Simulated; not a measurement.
# Mn2Si2Nd, a composed functional: a self-consistent calculation at fixed positions

Program: an electronic-structure code (development build), plane waves with its own PAW datasets. The cell is a known structure type with other elements put in, at an estimated volume. It was generated, and needn't be a real material.

## Input

Lengths are in Å, energies in eV and positions fractional. Keys for the starting density, mixing and convergence are left out.

```yaml
crystal:
  lattice:
    - [0.0, 3.983378, 0.0]
    - [3.983378, 0.0, 0.0]
    - [1.991689, 1.991689, -4.87721]
  atoms:
    - { symbol: Mn, position: [0.75, 0.25, 0.5] }
    - { symbol: Mn, position: [0.25, 0.75, 0.5] }
    - { symbol: Si, position: [0.375, 0.375, 0.25] }
    - { symbol: Si, position: [0.625, 0.625, 0.75] }
    - { symbol: Nd, position: [0.0, 0.0, 0.0] }
kpoints:
  mp_grid: { grid: [5, 5, 4], shift: [0.0, 0.0, 0.5] }
magnetization:
  spin_polarized: false
scf:
  occupations: { method: fermi_dirac }
  lower_state_search: "off"
hamiltonian:
  pseudopotentials: { kind: paw }
  xc: { exchange: slater, correlation: pbe }
basis:
  ecutwfc: 420
```

## Result

- Free energy: -15896.3856 eV per cell, -3179.2771 eV per atom (its zero depends on the PAW datasets)
- Energy extrapolated to zero smearing: -15896.0629 eV per cell
- Valence electrons: 52
- k-points at the start of the run: 30
- Spin: not polarised

Electrons near each atom are the smooth valence density's integral over a sphere (radii in Å: Mn 1.40, Si 1.40, Nd 1.40). The spheres may overlap, only waves up to 11 Å⁻¹ are summed, and the values aren't ionic charges.

| Atom | Electrons |
|---|---|
| Mn 1 | 14.92 |
| Mn 2 | 14.92 |
| Si 3 | 3.86 |
| Si 4 | 3.86 |
| Nd 5 | 11.58 |

Long-wave Fourier components of the smooth valence density, as its integral over the cell times exp(-iG·r), in electrons:

| h k l | d, Å | Re | Im |
|---|---|---|---|
| 0 0 1 | 4.877 | -15.7 | 0.00 |
| 0 1 0 | 3.688 | 5.77 | 0.00 |
| 0 1 1 | 3.688 | 5.77 | 0.00 |
| 1 0 0 | 3.688 | 5.77 | 0.00 |
| 1 0 1 | 3.688 | 5.77 | 0.00 |
| 1 1 1 | 2.817 | -12.3 | 0.00 |
| 1 -1 0 | 2.817 | -12.3 | 0.00 |
| 0 1 2 | 2.519 | 5.79 | 0.00 |
| 0 1 -1 | 2.519 | 5.79 | 0.00 |
| 1 0 2 | 2.519 | 5.79 | 0.00 |
| 1 0 -1 | 2.519 | 5.79 | 0.00 |
| 1 1 0 | 2.439 | 22.5 | 0.00 |
| 1 1 2 | 2.439 | 22.5 | 0.00 |
| 1 -1 1 | 2.439 | 22.5 | 0.00 |

This state isn't known to be the ground state.
